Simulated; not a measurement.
# Au4Lu, r2SCAN: a self-consistent calculation at fixed positions

Program: an electronic-structure code (development build), plane waves with its own PAW datasets. The cell is a known structure type with other elements put in, then strained and with its atoms displaced. It was generated, and needn't be a real material.

## Input

Lengths are in Å, energies in eV and positions fractional. Keys for the starting density, mixing and convergence are left out.

```yaml
crystal:
  lattice:
    - [0.055722, 0.034133, 4.188056]
    - [3.302481, -3.111183, 2.111342]
    - [3.376473, 3.240897, -2.021963]
  atoms:
    - { symbol: Au, position: [0.370275, 0.811794, 0.623524] }
    - { symbol: Au, position: [0.192863, 0.418665, 0.738684] }
    - { symbol: Au, position: [0.572043, 0.187314, 0.378005] }
    - { symbol: Au, position: [0.821437, 0.587787, 0.149286] }
    - { symbol: Lu, position: [0.110777, 0.005425, 0.010347] }
kpoints:
  mp_grid: { grid: [5, 4, 4], shift: [0.5, 0.0, 0.0] }
magnetization:
  spin_polarized: false
scf:
  occupations: { method: cold, width: 0.0833 }
  lower_state_search: "off"
hamiltonian:
  pseudopotentials: { kind: paw }
  xc: r2scan
basis:
  ecutwfc: 500
```

## Result

- Free energy: -67398.9520 eV per cell, -13479.7904 eV per atom (its zero depends on the PAW datasets)
- Energy extrapolated to zero smearing: -67398.9515 eV per cell
- Valence electrons: 101
- k-points at the start of the run: 42
- Spin: not polarised

Electrons near each atom are the smooth valence density's integral over a sphere (radii in Å: Au 1.40, Lu 1.40). The spheres may overlap, only waves up to 11 Å⁻¹ are summed, and the values aren't ionic charges.

| Atom | Electrons |
|---|---|
| Au 1 | 18.11 |
| Au 2 | 18.03 |
| Au 3 | 18.02 |
| Au 4 | 18.05 |
| Lu 5 | 23.24 |

Long-wave Fourier components of the smooth valence density, as its integral over the cell times exp(-iG·r), in electrons:

| h k l | d, Å | Re | Im |
|---|---|---|---|
| 0 0 1 | 4.706 | 6.83 | 1.70 |
| 0 1 0 | 4.524 | 6.08 | -0.15 |
| 1 1 0 | 3.589 | -1.25 | -10.0 |
| 1 0 0 | 3.526 | 3.71 | -16.4 |
| 1 0 -1 | 3.505 | 0.35 | -2.33 |
| 1 1 -1 | 3.475 | 1.00 | -19.4 |
| 0 1 1 | 3.337 | 0.56 | 0.29 |
| 0 1 -1 | 3.191 | 10.2 | 7.16 |
| 1 1 1 | 2.478 | 5.56 | -13.4 |
| 1 0 1 | 2.427 | 46.7 | -1.39 |
| 1 2 0 | 2.407 | 47.0 | -8.38 |
| 1 0 -2 | 2.406 | 11.7 | 4.49 |
| 1 -1 -1 | 2.372 | 46.2 | -11.6 |
| 1 1 -2 | 2.368 | 42.5 | -17.4 |

This state isn't known to be the ground state.
